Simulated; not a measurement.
# O6Ta6N6, PBE: a self-consistent calculation at fixed positions

Program: an electronic-structure code (development build), plane waves with its own PAW datasets. The cell is a slab in vacuum. It was generated, and needn't be a real material.

## Input

Lengths are in Å, energies in eV and positions fractional. Keys for the starting density, mixing and convergence are left out.

```yaml
crystal:
  lattice:
    - [3.936284, 0.0, 0.0]
    - [-0.001315, 7.107178, 0.0]
    - [0.0, 0.0, 25.46007564]
  atoms:
    - { symbol: O, position: [0.504201, 0.202677, 0.36508332] }
    - { symbol: O, position: [0.480651, 0.713905, 0.60126717] }
    - { symbol: Ta, position: [0.983673, 0.209568, 0.35949558] }
    - { symbol: Ta, position: [0.986822, 0.707272, 0.60187983] }
    - { symbol: O, position: [0.496633, 0.710083, 0.2800647] }
    - { symbol: O, position: [0.475894, 0.208846, 0.51920293] }
    - { symbol: O, position: [0.482474, 0.710629, 0.44152858] }
    - { symbol: O, position: [0.485355, 0.213708, 0.68063461] }
    - { symbol: Ta, position: [0.007615, 0.707698, 0.27634902] }
    - { symbol: Ta, position: [0.978755, 0.219554, 0.52004379] }
    - { symbol: Ta, position: [0.991298, 0.705525, 0.43818597] }
    - { symbol: Ta, position: [0.995667, 0.218333, 0.68076528] }
    - { symbol: "N", position: [0.011292, 0.705581, 0.36169337] }
    - { symbol: "N", position: [0.009487, 0.200649, 0.601841] }
    - { symbol: "N", position: [0.987879, 0.453038, 0.48004617] }
    - { symbol: "N", position: [0.969408, 0.96353, 0.72242095] }
    - { symbol: "N", position: [0.999076, 0.964965, 0.48108588] }
    - { symbol: "N", position: [0.986852, 0.457102, 0.72365099] }
kpoints:
  mp_grid: { grid: [5, 3, 1], shift: [0.0, 0.0, 0.0] }
magnetization:
  spin_polarized: false
scf:
  occupations: { method: fermi_dirac }
hamiltonian:
  pseudopotentials: { kind: paw }
  xc: pbe
basis:
  ecutwfc: 420
efield:
  axis: 3
  dipole_correction: true
```

## Result

- Free energy: -65288.9555 eV per cell, -3627.1642 eV per atom (its zero depends on the PAW datasets)
- Energy extrapolated to zero smearing: -65288.6232 eV per cell
- Valence electrons: 144
- k-points at the start of the run: 8
- Spin: not polarised

Electrons near each atom are the smooth valence density's integral over a sphere (radii in Å: O 0.95, Ta 1.40, N 1.02). The spheres may overlap, only waves up to 11 Å⁻¹ are summed, and the values aren't ionic charges.

| Atom | Electrons |
|---|---|
| O 1 | 5.71 |
| O 2 | 5.71 |
| Ta 3 | 10.96 |
| Ta 4 | 10.87 |
| O 5 | 5.71 |
| O 6 | 5.70 |
| O 7 | 5.72 |
| O 8 | 5.67 |
| Ta 9 | 11.12 |
| Ta 10 | 11.69 |
| Ta 11 | 11.61 |
| Ta 12 | 11.74 |
| N 13 | 4.72 |
| N 14 | 4.71 |
| N 15 | 4.78 |
| N 16 | 4.31 |
| N 17 | 4.64 |
| N 18 | 4.37 |

Long-wave Fourier components of the smooth valence density, as the integral over the cell of the density times exp(-iG·r), in electrons:

| h k l | d, Å | Re | Im |
|---|---|---|---|
| 0 0 1 | 25.460 | -93.3 | -1.53 |
| 0 0 2 | 12.730 | 5.00 | 0.38 |
| 0 0 3 | 8.487 | 24.3 | -1.24 |
| 0 1 0 | 7.107 | -1.22 | -0.90 |
| 0 1 1 | 6.846 | 22.9 | 9.28 |
| 0 1 -1 | 6.846 | -23.1 | -1.65 |
| 0 0 4 | 6.365 | 3.33 | 5.62 |
| 0 1 2 | 6.205 | -9.90 | -6.15 |
| 0 1 -2 | 6.205 | 11.6 | -1.12 |
| 0 1 3 | 5.449 | -11.8 | -7.41 |
| 0 1 -3 | 5.449 | 14.5 | -1.44 |
| 0 0 5 | 5.092 | -19.2 | -6.15 |
| 0 1 4 | 4.742 | 3.45 | 2.50 |
| 0 1 -4 | 4.742 | -6.27 | 1.45 |

This state isn't known to be the ground state.
